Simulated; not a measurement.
# Bi4Au4, revPBE: a self-consistent calculation at fixed positions

Program: an electronic-structure code (development build), plane waves with its own PAW datasets. The cell is a known structure type with other elements put in, then strained and with its atoms displaced. It was generated, and needn't be a real material.

## Input

Lengths are in Å, energies in eV and positions fractional. Keys for the starting density, mixing and convergence are left out.

```yaml
crystal:
  lattice:
    - [5.227036, -0.122398, -0.061669]
    - [-0.099796, 4.400327, 0.177444]
    - [-0.09349, 0.329932, 8.41896]
  atoms:
    - { symbol: Bi, position: [0.253501, 0.510092, 0.174675] }
    - { symbol: Bi, position: [0.751979, 0.489123, 0.814098] }
    - { symbol: Au, position: [0.243068, 0.980438, 0.40884] }
    - { symbol: Au, position: [0.739753, 0.012825, 0.569073] }
    - { symbol: Bi, position: [0.255737, 0.992192, 0.761628] }
    - { symbol: Bi, position: [0.762797, 0.007532, 0.236049] }
    - { symbol: Au, position: [0.995316, 0.515073, 0.489068] }
    - { symbol: Au, position: [0.487489, 0.518931, 0.503588] }
kpoints:
  mp_grid: { grid: [4, 4, 2], shift: [0.5, 0.0, 0.0] }
magnetization:
  spin_polarized: false
scf:
  occupations: { method: fermi_dirac }
  lower_state_search: "off"
hamiltonian:
  pseudopotentials: { kind: paw }
  xc: revpbe
basis:
  ecutwfc: 420
```

## Result

- Free energy: -102265.4328 eV per cell, -12783.1791 eV per atom (its zero depends on the PAW datasets)
- Energy extrapolated to zero smearing: -102265.3915 eV per cell
- Valence electrons: 136
- k-points at the start of the run: 16
- Spin: not polarised

Electrons near each atom are the smooth valence density's integral over a sphere (radii in Å: Bi 1.40, Au 1.40). The spheres may overlap, only waves up to 11 Å⁻¹ are summed, and the values aren't ionic charges.

| Atom | Electrons |
|---|---|
| Bi 1 | 12.79 |
| Bi 2 | 12.78 |
| Au 3 | 18.22 |
| Au 4 | 18.16 |
| Bi 5 | 12.74 |
| Bi 6 | 12.78 |
| Au 7 | 18.25 |
| Au 8 | 18.24 |

Long-wave Fourier components of the smooth valence density, as its integral over the cell times exp(-iG·r), in electrons:

| h k l | d, Å | Re | Im |
|---|---|---|---|
| 0 0 1 | 8.398 | -52.8 | -2.55 |
| 1 0 0 | 5.222 | 0.12 | -0.83 |
| 1 0 -1 | 4.475 | 12.8 | 2.28 |
| 1 0 1 | 4.395 | -12.1 | -3.81 |
| 0 1 0 | 4.387 | -0.01 | 3.79 |
| 0 0 2 | 4.199 | 10.6 | 2.25 |
| 0 1 1 | 4.020 | -1.68 | -4.80 |
| 0 1 -1 | 3.768 | -4.88 | -2.06 |
| 1 -1 0 | 3.436 | -4.65 | 0.91 |
| 1 0 -2 | 3.305 | -11.2 | -2.02 |
| 1 1 0 | 3.287 | 4.75 | 0.41 |
| 1 -1 -1 | 3.267 | -18.2 | -0.57 |
| 1 0 2 | 3.240 | 9.68 | 4.86 |
| 0 1 2 | 3.160 | -18.6 | 3.81 |

This state isn't known to be the ground state.
